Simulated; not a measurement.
# PtMnF6, r2SCAN +U with spin-orbit coupling: a self-consistent calculation at fixed positions

Program: an electronic-structure code (development build), plane waves with its own PAW datasets. The cell is a known structure type with other elements put in, at an estimated volume. It was generated, and needn't be a real material.

## Input

Lengths are in Å, energies in eV and positions fractional. Keys for the starting density, mixing and convergence are left out.

```yaml
crystal:
  lattice:
    - [5.094963, 0.0, 0.0]
    - [-2.547481, 4.41237, 0.0]
    - [0.0, -2.941577, 4.690759]
  atoms:
    - { symbol: Pt, position: [0.0, 0.0, 0.0] }
    - { symbol: Mn, position: [0.5, 0.0, 0.5], spin: 4.5, spin_axis: [0.0, -0.53128, 0.8472] }
    - { symbol: F, position: [0.236, 0.876, 0.751] }
    - { symbol: F, position: [0.875, 0.111, 0.751] }
    - { symbol: F, position: [0.64, 0.515, 0.751] }
    - { symbol: F, position: [0.764, 0.124, 0.249] }
    - { symbol: F, position: [0.125, 0.889, 0.249] }
    - { symbol: F, position: [0.36, 0.485, 0.249] }
kpoints:
  mp_grid: { grid: [4, 5, 4], shift: [0.5, 0.0, 0.5] }
magnetization:
  noncollinear: true
  spin_orbit: true
scf:
  occupations: { method: cold, width: 0.0961 }
hamiltonian:
  pseudopotentials: { kind: paw_fr }
  xc: r2scan
  hubbard:
    projectors: all-electron-ortho-atomic
    sites: [{ species: Mn, l: d, u_eff: 2.49 }]
basis:
  ecutwfc: 500
```

## Result

- Free energy: -21272.0700 eV per cell, -2659.0087 eV per atom (its zero depends on the PAW datasets)
- Energy extrapolated to zero smearing: -21272.0700 eV per cell
- Valence electrons: 75
- k-points at the start of the run: 40
- Spin: spinor wavefunctions
- Total spin moment of the cell: about (0.0, -2.6, 4.2) μB

Electrons near each atom are the smooth valence density's integral over a sphere (radii in Å: Pt 1.40, Mn 1.40, F 0.96). The spheres may overlap, only waves up to 11 Å⁻¹ are summed, and the values aren't ionic charges. The spin moments are the program's own, under a smooth weight round each atom that overlaps its neighbours', so an atom can show some of a neighbour's spin and they needn't add up to the total.

| Atom | Electrons | Spin moment (x, y, z), μB |
|---|---|---|
| Pt 1 | 17.66 | -0.01, -0.06, 0.10 |
| Mn 2 | 14.39 | 0.00, -2.28, 3.64 |
| F 3 | 6.78 | 0.00, -0.10, 0.17 |
| F 4 | 6.78 | 0.00, -0.10, 0.17 |
| F 5 | 6.78 | 0.00, -0.10, 0.17 |
| F 6 | 6.78 | 0.00, -0.10, 0.17 |
| F 7 | 6.78 | 0.00, -0.10, 0.17 |
| F 8 | 6.78 | 0.00, -0.10, 0.17 |

Eigenvalues of the Hubbard occupation matrices (spin and orbital together):

- Mn 2 3d: 0.03 0.03 0.03 0.08 0.08 0.95 0.95 1.00 1.00 1.00

Long-wave Fourier components of the smooth valence density, as its integral over the cell times exp(-iG·r), in electrons:

| h k l | d, Å | Re | Im |
|---|---|---|---|
| 0 0 1 | 4.691 | 1.87 | 0.00 |
| 0 1 -1 | 4.210 | 3.30 | 0.00 |
| 1 0 0 | 4.210 | 3.30 | 0.00 |
| 1 -1 0 | 4.210 | 3.30 | 0.00 |
| 0 1 0 | 3.738 | 29.5 | 0.00 |
| 1 0 -1 | 3.738 | 29.5 | 0.00 |
| 1 -1 1 | 3.738 | 29.5 | 0.00 |
| 1 0 1 | 2.751 | 14.5 | 0.00 |
| 1 -1 -1 | 2.751 | 14.5 | 0.00 |
| 0 1 -2 | 2.751 | 14.5 | 0.00 |
| 1 1 -1 | 2.547 | 4.75 | 0.00 |
| 1 -2 1 | 2.547 | 4.75 | 0.00 |
| 2 -1 0 | 2.547 | 4.75 | 0.00 |
| 0 1 1 | 2.373 | -1.98 | 0.00 |

This state isn't known to be the ground state.
